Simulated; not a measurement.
# Ag2O6Na2, PBE0: a self-consistent calculation at fixed positions

Program: an electronic-structure code (development build), plane waves with its own PAW datasets. The cell is a known structure type with other elements put in, then strained and with its atoms displaced. It was generated, and needn't be a real material.

## Input

Lengths are in Å, energies in eV and positions fractional. Keys for the starting density, mixing and convergence are left out.

```yaml
crystal:
  lattice:
    - [2.58401, 4.47692, -0.000394]
    - [-2.584977, 4.477478, 0.000431]
    - [-0.000468, -2.984779, 4.946366]
  atoms:
    - { symbol: Ag, position: [0.402179, 0.335777, 0.063311] }
    - { symbol: Ag, position: [0.681966, 0.660184, 0.953523] }
    - { symbol: O, position: [0.526223, 0.946836, 0.779083] }
    - { symbol: O, position: [0.319913, 0.510298, 0.761625] }
    - { symbol: O, position: [0.967554, 0.232291, 0.770114] }
    - { symbol: O, position: [0.485741, 0.061563, 0.261028] }
    - { symbol: O, position: [0.750235, 0.40773, 0.195171] }
    - { symbol: O, position: [0.062722, 0.676445, 0.197645] }
    - { symbol: Na, position: [0.152248, 0.108976, 0.423301] }
    - { symbol: Na, position: [0.941022, 0.789985, 0.610397] }
kpoints:
  mp_grid: { grid: [3, 3, 2], shift: [0, 0, 0] }
magnetization:
  spin_polarized: false
scf:
  occupations: { method: fermi_dirac, width: 0.1206 }
hamiltonian:
  pseudopotentials: { kind: paw }
  xc: pbe0
basis:
  ecutwfc: 420
```

## Result

The hybrid ran on the mesh above. Its free energy and density were then corrected to a 4×4×4 mesh, by adding the change that a PBE run showed between the two meshes.

- Free energy: -21544.1191 eV per cell, -2154.4119 eV per atom (its zero depends on the PAW datasets)
- Valence electrons: 92
- k-points at the start of the run: 10
- Spin: not polarised

Electrons near each atom are the smooth valence density's integral over a sphere (radii in Å: Ag 1.40, O 0.95, Na 1.40). The spheres may overlap, only waves up to 11 Å⁻¹ are summed, and the values aren't ionic charges.

| Atom | Electrons |
|---|---|
| Ag 1 | 19.10 |
| Ag 2 | 19.01 |
| O 3 | 5.71 |
| O 4 | 5.61 |
| O 5 | 5.50 |
| O 6 | 5.54 |
| O 7 | 5.70 |
| O 8 | 5.71 |
| Na 9 | 8.72 |
| Na 10 | 8.94 |

Long-wave Fourier components of the smooth valence density, as its integral over the cell times exp(-iG·r), in electrons:

| h k l | d, Å | Re | Im |
|---|---|---|---|
| 0 0 1 | 4.946 | 22.0 | 0.31 |
| 0 1 0 | 4.287 | -9.49 | -1.06 |
| 1 1 -1 | 4.286 | -11.7 | 2.78 |
| 1 0 0 | 4.285 | -9.63 | 1.50 |
| 1 1 0 | 3.833 | -13.6 | 3.33 |
| 1 0 -1 | 3.833 | -17.7 | 5.43 |
| 0 1 -1 | 3.833 | -10.3 | -1.48 |
| 0 1 1 | 2.857 | -29.5 | -0.03 |
| 1 1 -2 | 2.857 | -30.0 | 1.75 |
| 1 0 1 | 2.856 | -25.8 | 10.9 |
| 1 2 -1 | 2.585 | 20.2 | -0.35 |
| 2 1 -1 | 2.585 | 22.7 | -10.3 |
| 1 -1 0 | 2.584 | 19.4 | -10.9 |
| 1 0 -2 | 2.474 | -2.43 | 4.23 |

This state isn't known to be the ground state.
